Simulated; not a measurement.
# NbH2, PBE: a self-consistent calculation at fixed positions

Program: an electronic-structure code (development build), plane waves with its own PAW datasets. The cell is disordered. It was generated, and needn't be a real material.

## Input

Lengths are in Å, energies in eV and positions fractional. Keys for the starting density, mixing and convergence are left out.

```yaml
crystal:
  lattice:
    - [3.091699, -0.071035, 0.134034]
    - [0.877306, 3.212728, 0.063929]
    - [0.07502, -0.087147, 2.532066]
  atoms:
    - { symbol: Nb, position: [0.81509, 0.562557, 0.850615] }
    - { symbol: H, position: [0.081683, 0.907462, 0.332243] }
    - { symbol: H, position: [0.230037, 0.990401, 0.925032] }
kpoints:
  mp_grid: { grid: [6, 6, 7], shift: [0.0, 0.0, 0.5] }
magnetization:
  spin_polarized: false
scf:
  occupations: { method: fermi_dirac }
  lower_state_search: "off"
hamiltonian:
  pseudopotentials: { kind: paw }
  xc: pbe
basis:
  ecutwfc: 420
```

## Result

- Free energy: -4582.2976 eV per cell, -1527.4325 eV per atom (its zero depends on the PAW datasets)
- Energy extrapolated to zero smearing: -4582.2711 eV per cell
- Valence electrons: 15
- k-points at the start of the run: 128
- Spin: not polarised

Electrons near each atom are the smooth valence density's integral over a sphere (radii in Å: Nb 1.40, H 0.66). The spheres may overlap, only waves up to 11 Å⁻¹ are summed, and the values aren't ionic charges.

| Atom | Electrons |
|---|---|
| Nb 1 | 11.62 |
| H 2 | 0.66 |
| H 3 | 0.69 |

Long-wave Fourier components of the smooth valence density, as its integral over the cell times exp(-iG·r), in electrons:

| h k l | d, Å | Re | Im |
|---|---|---|---|
| 0 1 0 | 3.231 | -5.59 | 3.28 |
| 1 0 0 | 2.995 | 3.35 | 5.28 |
| 0 0 1 | 2.527 | 3.40 | 4.13 |
| 1 1 0 | 2.523 | -3.39 | -4.26 |
| 0 1 -1 | 2.015 | -0.87 | 3.60 |
| 1 0 1 | 2.010 | -1.96 | 2.59 |
| 1 -1 0 | 1.971 | 0.15 | -4.44 |
| 0 1 1 | 1.967 | -2.65 | -2.02 |
| 1 0 -1 | 1.862 | 2.94 | 0.71 |
| 1 1 1 | 1.828 | 0.56 | -3.60 |
| 1 1 -1 | 1.746 | -2.98 | 0.31 |
| 0 2 0 | 1.616 | 2.08 | -1.44 |
| 1 -1 1 | 1.606 | 1.61 | -1.56 |
| 1 2 0 | 1.593 | 2.38 | 0.79 |

This state isn't known to be the ground state.
